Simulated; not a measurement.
# Ga2H2Ca, r2SCAN: a self-consistent calculation at fixed positions

Program: an electronic-structure code (development build), plane waves with its own PAW datasets. The cell is a known structure type with other elements put in, then strained and with its atoms displaced. It was generated, and needn't be a real material.

## Input

Lengths are in Å, energies in eV and positions fractional. Keys for the starting density, mixing and convergence are left out.

```yaml
crystal:
  lattice:
    - [2.102928, 3.823445, -0.001746]
    - [-2.042486, 3.788549, -0.094323]
    - [0.099021, -0.059326, 4.637504]
  atoms:
    - { symbol: Ga, position: [0.337038, 0.321295, 0.462595] }
    - { symbol: Ga, position: [0.676678, 0.661547, 0.541206] }
    - { symbol: H, position: [0.338334, 0.333089, 0.110047] }
    - { symbol: H, position: [0.665958, 0.668249, 0.89442] }
    - { symbol: Ca, position: [0.009563, 0.00011, 0.010155] }
kpoints:
  mp_grid: { grid: [5, 5, 4], shift: [0.0, 0.0, 0.0] }
magnetization:
  spin_polarized: false
scf:
  occupations: { method: fermi_dirac }
  lower_state_search: "off"
hamiltonian:
  pseudopotentials: { kind: paw }
  xc: r2scan
basis:
  ecutwfc: 500
```

## Result

- Free energy: -9436.1728 eV per cell, -1887.2346 eV per atom (its zero depends on the PAW datasets)
- Energy extrapolated to zero smearing: -9436.1660 eV per cell
- Valence electrons: 38
- k-points at the start of the run: 51
- Spin: not polarised

Electrons near each atom are the smooth valence density's integral over a sphere (radii in Å: Ga 1.40, H 0.66, Ca 1.40). The spheres may overlap, only waves up to 11 Å⁻¹ are summed, and the values aren't ionic charges.

| Atom | Electrons |
|---|---|
| Ga 1 | 12.38 |
| Ga 2 | 12.38 |
| H 3 | 0.69 |
| H 4 | 0.69 |
| Ca 5 | 8.35 |

Long-wave Fourier components of the smooth valence density, as its integral over the cell times exp(-iG·r), in electrons:

| h k l | d, Å | Re | Im |
|---|---|---|---|
| 0 0 1 | 4.633 | -12.6 | -0.24 |
| 1 1 0 | 3.805 | -5.17 | -0.51 |
| 1 0 0 | 3.664 | -4.12 | 0.04 |
| 0 1 0 | 3.612 | -4.03 | -0.52 |
| 1 1 -1 | 2.978 | 9.89 | 0.15 |
| 0 1 -1 | 2.921 | 17.8 | 1.16 |
| 1 0 1 | 2.912 | 8.61 | -0.89 |
| 1 1 1 | 2.904 | 18.6 | -0.69 |
| 1 0 -1 | 2.838 | 17.5 | -0.36 |
| 0 1 1 | 2.781 | 8.31 | -0.13 |
| 0 0 2 | 2.317 | 18.3 | -0.88 |
| 2 1 0 | 2.180 | 19.7 | -0.99 |
| 1 2 0 | 2.147 | 19.4 | 0.68 |
| 1 -1 0 | 2.071 | 18.8 | -1.60 |

This state isn't known to be the ground state.
